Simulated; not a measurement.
# InScRb2Te6, HSE06: a self-consistent calculation at fixed positions

Program: an electronic-structure code (development build), plane waves with its own PAW datasets. The cell is a known structure type with other elements put in, at an estimated volume. It was generated, and needn't be a real material.

## Input

Lengths are in Å, energies in eV and positions fractional. Keys for the starting density, mixing and convergence are left out.

```yaml
crystal:
  lattice:
    - [0.0, 7.442005, 0.0]
    - [7.442005, 0.0, 0.0]
    - [3.721003, 3.721003, -5.273861]
  atoms:
    - { symbol: In, position: [0.0, 0.0, 0.0] }
    - { symbol: Sc, position: [0.5, 0.5, 0.0] }
    - { symbol: Rb, position: [0.75, 0.25, 0.5] }
    - { symbol: Rb, position: [0.25, 0.75, 0.5] }
    - { symbol: Te, position: [0.261, 0.807, 0.0] }
    - { symbol: Te, position: [0.807, 0.739, 0.0] }
    - { symbol: Te, position: [0.739, 0.193, 0.0] }
    - { symbol: Te, position: [0.193, 0.261, 0.0] }
    - { symbol: Te, position: [0.214, 0.214, 0.572] }
    - { symbol: Te, position: [0.786, 0.786, 0.428] }
kpoints:
  mp_grid: { grid: [2, 2, 2], shift: [0, 0, 0] }
magnetization:
  spin_polarized: false
scf:
  occupations: { method: fermi_dirac, width: 0.0238 }
hamiltonian:
  pseudopotentials: { kind: paw }
  xc: hse06
basis:
  ecutwfc: 420
```

## Result

The hybrid ran on the mesh above. Its free energy and density were then corrected to a 3×3×4 mesh, by adding the change that a PBE run showed between the two meshes.

- Free energy: -56178.0786 eV per cell, -5617.8079 eV per atom (its zero depends on the PAW datasets)
- Valence electrons: 138
- k-points at the start of the run: 4
- Spin: not polarised

Electrons near each atom are the smooth valence density's integral over a sphere (radii in Å: In 1.40, Sc 1.40, Rb 1.40, Te 1.40). The spheres may overlap, only waves up to 11 Å⁻¹ are summed, and the values aren't ionic charges.

| Atom | Electrons |
|---|---|
| In 1 | 13.02 |
| Sc 2 | 9.38 |
| Rb 3 | 7.50 |
| Rb 4 | 7.50 |
| Te 5 | 14.32 |
| Te 6 | 14.32 |
| Te 7 | 14.32 |
| Te 8 | 14.32 |
| Te 9 | 14.41 |
| Te 10 | 14.41 |

Long-wave Fourier components of the smooth valence density, as its integral over the cell times exp(-iG·r), in electrons:

| h k l | d, Å | Re | Im |
|---|---|---|---|
| 0 1 0 | 6.081 | 15.8 | 0.00 |
| 1 0 0 | 6.081 | 15.8 | 0.00 |
| 0 1 1 | 6.081 | 15.8 | 0.00 |
| 1 0 1 | 6.081 | 15.8 | 0.00 |
| 0 0 1 | 5.274 | 34.9 | 0.00 |
| 1 1 1 | 5.262 | 30.9 | 0.00 |
| 1 -1 0 | 5.262 | 30.8 | 0.00 |
| 1 1 0 | 3.725 | 5.53 | 0.00 |
| 1 1 2 | 3.725 | 5.57 | 0.00 |
| 1 -1 1 | 3.725 | 5.55 | 0.00 |
| 1 -1 -1 | 3.725 | 5.55 | 0.00 |
| 0 2 1 | 3.721 | 10.0 | 0.00 |
| 2 0 1 | 3.721 | 10.0 | 0.00 |
| 0 1 -1 | 3.179 | -5.43 | 0.00 |

This state isn't known to be the ground state.
